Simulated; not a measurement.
# Tm4NGe4Ni2, r2SCAN: a self-consistent calculation at fixed positions

Program: an electronic-structure code (development build), plane waves with its own PAW datasets. The cell is a known structure type with other elements put in, at an estimated volume. It was generated, and needn't be a real material.

## Input

Lengths are in Å, energies in eV and positions fractional. Keys for the starting density, mixing and convergence are left out.

```yaml
crystal:
  lattice:
    - [0.0, 4.084835, 0.0]
    - [7.46233158, -2.0424175, 0.0]
    - [2.1604899, 0.0, -6.44394521]
  atoms:
    - { symbol: Tm, position: [0.4094, 0.8188, 0.38885] }
    - { symbol: Tm, position: [0.5906, 0.1812, 0.61115] }
    - { symbol: Tm, position: [0.3447, 0.6894, 0.93666] }
    - { symbol: Tm, position: [0.6553, 0.3106, 0.06334] }
    - { symbol: "N", position: [0.0, 0.0, 0.0] }
    - { symbol: Ge, position: [0.20088, 0.40176, 0.7371] }
    - { symbol: Ge, position: [0.79912, 0.59824, 0.2629] }
    - { symbol: Ge, position: [0.06519, 0.13038, 0.33771] }
    - { symbol: Ge, position: [0.93481, 0.86962, 0.66229] }
    - { symbol: Ni, position: [0.21809, 0.43618, 0.3616] }
    - { symbol: Ni, position: [0.78191, 0.56382, 0.6384] }
kpoints:
  mp_grid: { grid: [5, 3, 3], shift: [0.0, 0.5, 0.5] }
magnetization:
  spin_polarized: false
scf:
  occupations: { method: fermi_dirac }
  lower_state_search: standard
hamiltonian:
  pseudopotentials: { kind: paw }
  xc: r2scan
basis:
  ecutwfc: 500
```

## Result

- Free energy: -80978.8767 eV per cell, -7361.7161 eV per atom (its zero depends on the PAW datasets)
- Energy extrapolated to zero smearing: -80978.2461 eV per cell
- Valence electrons: 189
- k-points at the start of the run: 23
- Spin: not polarised

Electrons near each atom are the smooth valence density's integral over a sphere (radii in Å: Tm 1.40, N 1.02, Ge 1.40, Ni 1.38). The spheres may overlap, only waves up to 11 Å⁻¹ are summed, and the values aren't ionic charges.

| Atom | Electrons |
|---|---|
| Tm 1 | 20.94 |
| Tm 2 | 20.94 |
| Tm 3 | 20.96 |
| Tm 4 | 20.96 |
| N 5 | 4.31 |
| Ge 6 | 13.24 |
| Ge 7 | 13.24 |
| Ge 8 | 13.24 |
| Ge 9 | 13.24 |
| Ni 10 | 17.96 |
| Ni 11 | 17.96 |

Long-wave Fourier components of the smooth valence density, as its integral over the cell times exp(-iG·r), in electrons:

| h k l | d, Å | Re | Im |
|---|---|---|---|
| 0 1 0 | 7.075 | -28.1 | 0.00 |
| 0 0 1 | 6.444 | -26.1 | 0.00 |
| 0 1 1 | 5.763 | -11.9 | 0.00 |
| 0 1 -1 | 4.152 | -6.50 | 0.00 |
| 1 0 0 | 3.925 | -13.2 | 0.00 |
| 1 -1 0 | 3.925 | -13.2 | 0.00 |
| 0 2 1 | 3.625 | -11.0 | 0.00 |
| 0 2 0 | 3.538 | -17.4 | 0.00 |
| 1 0 1 | 3.491 | -16.0 | 0.00 |
| 1 -1 -1 | 3.491 | -16.0 | 0.00 |
| 0 1 2 | 3.363 | -17.4 | 0.00 |
| 1 0 -1 | 3.228 | 3.72 | 0.00 |
| 1 -1 1 | 3.228 | 3.72 | 0.00 |
| 0 0 2 | 3.222 | -1.67 | 0.00 |

This state isn't known to be the ground state.
